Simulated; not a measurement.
# PdOs3N, a composed functional with spin-orbit coupling: a self-consistent calculation at fixed positions

Program: an electronic-structure code (development build), plane waves with its own PAW datasets. The cell is a known structure type with other elements put in, then strained and with its atoms displaced. It was generated, and needn't be a real material.

## Input

Lengths are in Å, energies in eV and positions fractional. Keys for the starting density, mixing and convergence are left out.

```yaml
crystal:
  lattice:
    - [4.118921, 0.014738, -0.018015]
    - [0.014738, 4.044211, -0.067288]
    - [-0.018015, -0.067288, 4.010077]
  atoms:
    - { symbol: Pd, position: [0.013521, 0.988385, 0.996478] }
    - { symbol: Os, position: [0.954693, 0.490421, 0.521879] }
    - { symbol: Os, position: [0.499414, 0.993631, 0.523138] }
    - { symbol: Os, position: [0.499459, 0.554722, 0.997901] }
    - { symbol: "N", position: [0.513989, 0.495045, 0.508638] }
kpoints:
  mp_grid: { grid: [3, 3, 3], shift: [0, 0, 0] }
magnetization:
  noncollinear: true
  spin_orbit: true
scf:
  occupations: { method: fermi_dirac }
hamiltonian:
  pseudopotentials: { kind: paw_fr }
  xc: { exchange: pbe, correlation: pbe, exx: { coeff: 0.094 } }
basis:
  ecutwfc: 420
```

## Result

The hybrid ran on the mesh above. Its free energy and density were then corrected to a 5×5×5 mesh, by adding the change that a PBE run showed between the two meshes.

- Free energy: -41570.9463 eV per cell, -8314.1893 eV per atom (its zero depends on the PAW datasets)
- Valence electrons: 71
- k-points at the start of the run: 14
- Spin: spinor wavefunctions, with every site's spin moment under 0.01 μB

Electrons near each atom are the smooth valence density's integral over a sphere (radii in Å: Pd 1.40, Os 1.40, N 1.02). The spheres may overlap, only waves up to 11 Å⁻¹ are summed, and the values aren't ionic charges.

| Atom | Electrons |
|---|---|
| Pd 1 | 17.46 |
| Os 2 | 15.23 |
| Os 3 | 15.11 |
| Os 4 | 15.15 |
| N 5 | 5.53 |

Long-wave Fourier components of the smooth valence density, as its integral over the cell times exp(-iG·r), in electrons:

| h k l | d, Å | Re | Im |
|---|---|---|---|
| 1 0 0 | 4.119 | -1.84 | 2.38 |
| 0 1 0 | 4.042 | -0.63 | 4.56 |
| 0 0 1 | 4.008 | -1.03 | 3.92 |
| 1 1 0 | 2.895 | 5.72 | -6.63 |
| 0 1 -1 | 2.895 | 6.21 | 4.02 |
| 1 0 -1 | 2.885 | 6.31 | -3.56 |
| 1 -1 0 | 2.875 | 5.25 | -0.87 |
| 1 0 1 | 2.860 | 5.63 | -3.84 |
| 0 1 1 | 2.800 | 6.04 | 3.92 |
| 1 1 -1 | 2.381 | 25.6 | 1.79 |
| 1 -1 1 | 2.356 | 25.9 | 0.98 |
| 1 -1 -1 | 2.317 | 25.0 | 3.73 |
| 1 1 1 | 2.314 | 25.4 | -0.98 |
| 2 0 0 | 2.059 | 25.0 | 1.37 |

This state isn't known to be the ground state.
